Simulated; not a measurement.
# Ge8Au, a composed functional: a self-consistent calculation at fixed positions

Program: an electronic-structure code (development build), plane waves with its own PAW datasets. The system is an isolated atom, molecule or cluster in a periodic box.

## Input

Lengths are in Å, energies in eV and positions fractional. Keys for the starting density, mixing and convergence are left out.

```yaml
crystal:
  lattice:
    - [14.698091, 0.0, 0.0]
    - [0.0, 14.838865, 0.0]
    - [0.0, 0.0, 14.587341]
  atoms:
    - { symbol: Ge, position: [0.571577167, 0.591276977, 0.329384482], spin: 0.1111 }
    - { symbol: Ge, position: [0.314597261, 0.525723642, 0.404160579], spin: 0.1111 }
    - { symbol: Ge, position: [0.64223626, 0.400324549, 0.38835609], spin: 0.1111 }
    - { symbol: Ge, position: [0.685402739, 0.474912285, 0.598515813], spin: 0.1111 }
    - { symbol: Au, position: [0.502192428, 0.500850506, 0.496698641], spin: 0.1111 }
    - { symbol: Ge, position: [0.384402572, 0.328928417, 0.469629748], spin: 0.1111 }
    - { symbol: Ge, position: [0.422997514, 0.404964691, 0.670615518], spin: 0.1111 }
    - { symbol: Ge, position: [0.609264679, 0.671071583, 0.532884757], spin: 0.1111 }
    - { symbol: Ge, position: [0.353489067, 0.60156914, 0.604387644], spin: 0.1111 }
kpoints:
  mp_grid: { grid: [1, 1, 1], shift: [0.0, 0.0, 0.0] }
magnetization:
  spin_polarized: true
scf:
  occupations: { method: fermi_dirac, width: 0.073 }
hamiltonian:
  pseudopotentials: { kind: paw }
  xc: { exchange: pbe, correlation: lyp }
basis:
  ecutwfc: 420
```

## Result

- Free energy: -47483.8216 eV per cell, -5275.9802 eV per atom (its zero depends on the PAW datasets)
- Energy extrapolated to zero smearing: -47483.7106 eV per cell
- Valence electrons: 131
- k-points at the start of the run: 1
- Spin: collinear, with every site's spin moment under 0.01 μB

Electrons near each atom are the smooth valence density's integral over a sphere (radii in Å: Ge 1.40, Au 1.40). The spheres may overlap, only waves up to 11 Å⁻¹ are summed, and the values aren't ionic charges.

| Atom | Electrons |
|---|---|
| Ge 1 | 12.36 |
| Ge 2 | 12.34 |
| Ge 3 | 12.35 |
| Ge 4 | 12.32 |
| Au 5 | 17.64 |
| Ge 6 | 12.34 |
| Ge 7 | 12.34 |
| Ge 8 | 12.34 |
| Ge 9 | 12.35 |

Long-wave Fourier components of the smooth valence density, as its integral over the cell times exp(-iG·r), in electrons:

| h k l | d, Å | Re | Im |
|---|---|---|---|
| 0 1 0 | 14.839 | -104 | 0.02 |
| 1 0 0 | 14.698 | -91.7 | -0.81 |
| 0 0 1 | 14.587 | -102 | -0.47 |
| 1 1 0 | 10.443 | 66.2 | 0.10 |
| 1 -1 0 | 10.443 | 77.3 | 0.53 |
| 0 1 1 | 10.403 | 80.8 | 0.37 |
| 0 1 -1 | 10.403 | 79.1 | -1.01 |
| 1 0 1 | 10.354 | 77.6 | 1.70 |
| 1 0 -1 | 10.354 | 65.0 | 0.24 |
| 1 1 1 | 8.491 | -56.7 | -1.41 |
| 1 1 -1 | 8.491 | -43.3 | 1.18 |
| 1 -1 1 | 8.491 | -61.3 | -1.37 |
| 1 -1 -1 | 8.491 | -59.3 | -0.44 |
| 0 2 0 | 7.419 | 45.7 | -0.14 |

This state isn't known to be the ground state.
